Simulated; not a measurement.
# Te4Mo4Sb2, a composed functional +U: a self-consistent calculation at fixed positions

Program: an electronic-structure code (development build), plane waves with its own PAW datasets. The cell is a known structure type with other elements put in, at an estimated volume. It was generated, and needn't be a real material.

## Input

Lengths are in Å, energies in eV and positions fractional. Keys for the starting density, mixing and convergence are left out.

```yaml
crystal:
  lattice:
    - [7.05011949, 0.0, 0.0]
    - [0.0, 3.44676227, 0.0]
    - [-2.69799331, 0.0, 9.76637313]
  atoms:
    - { symbol: Te, position: [0.2783, 0.25, 0.9891] }
    - { symbol: Te, position: [0.7217, 0.75, 0.0109] }
    - { symbol: Mo, position: [0.6645, 0.25, 0.4802] }
    - { symbol: Mo, position: [0.3355, 0.75, 0.5198] }
    - { symbol: Sb, position: [0.9971, 0.25, 0.3378] }
    - { symbol: Sb, position: [0.0029, 0.75, 0.6622] }
    - { symbol: Te, position: [0.526, 0.25, 0.6933] }
    - { symbol: Te, position: [0.474, 0.75, 0.3067] }
    - { symbol: Mo, position: [0.8943, 0.25, 0.8857] }
    - { symbol: Mo, position: [0.1057, 0.75, 0.1143] }
kpoints:
  mp_grid: { grid: [3, 5, 2], shift: [0.5, 0.5, 0.5] }
magnetization:
  spin_polarized: false
scf:
  occupations: { method: fermi_dirac }
  lower_state_search: "off"
hamiltonian:
  pseudopotentials: { kind: paw }
  xc: { exchange: r2scan, correlation: pbe }
  hubbard:
    projectors: all-electron-ortho-atomic
    sites: [{ species: Mo, l: d, u_eff: 0.96 }]
basis:
  ecutwfc: 500
```

## Result

- Free energy: -60838.2991 eV per cell, -6083.8299 eV per atom (its zero depends on the PAW datasets)
- Energy extrapolated to zero smearing: -60838.2237 eV per cell
- Valence electrons: 150
- k-points at the start of the run: 9
- Spin: not polarised

Electrons near each atom are the smooth valence density's integral over a sphere (radii in Å: Te 1.40, Mo 1.40, Sb 1.40). The spheres may overlap, only waves up to 11 Å⁻¹ are summed, and the values aren't ionic charges.

| Atom | Electrons |
|---|---|
| Te 1 | 14.33 |
| Te 2 | 14.33 |
| Mo 3 | 12.68 |
| Mo 4 | 12.68 |
| Sb 5 | 13.00 |
| Sb 6 | 13.00 |
| Te 7 | 14.42 |
| Te 8 | 14.42 |
| Mo 9 | 12.68 |
| Mo 10 | 12.68 |

Eigenvalues of the Hubbard occupation matrices (for one spin):

- Mo 3 4d: 0.43 0.51 0.54 0.61 0.64
- Mo 4 4d: 0.43 0.51 0.54 0.61 0.64
- Mo 9 4d: 0.44 0.50 0.52 0.63 0.64
- Mo 10 4d: 0.44 0.50 0.52 0.63 0.64

Long-wave Fourier components of the smooth valence density, as its integral over the cell times exp(-iG·r), in electrons:

| h k l | d, Å | Re | Im |
|---|---|---|---|
| 0 0 1 | 9.766 | -1.54 | 0.00 |
| 1 0 0 | 6.796 | 0.36 | 0.00 |
| 1 0 -1 | 6.440 | 26.9 | 0.00 |
| 1 0 1 | 4.990 | 7.80 | 0.00 |
| 0 0 2 | 4.883 | 19.5 | 0.00 |
| 1 0 -2 | 4.586 | 7.28 | 0.00 |
| 1 0 2 | 3.543 | -13.8 | 0.00 |
| 2 0 -1 | 3.513 | -19.0 | 0.00 |
| 2 0 0 | 3.398 | 15.7 | 0.00 |
| 1 0 -3 | 3.298 | -3.42 | 0.00 |
| 0 0 3 | 3.256 | 31.5 | 0.00 |
| 0 1 1 | 3.250 | 12.9 | 0.00 |
| 0 1 -1 | 3.250 | -12.9 | 0.00 |
| 2 0 -2 | 3.220 | -30.1 | 0.00 |

This state isn't known to be the ground state.
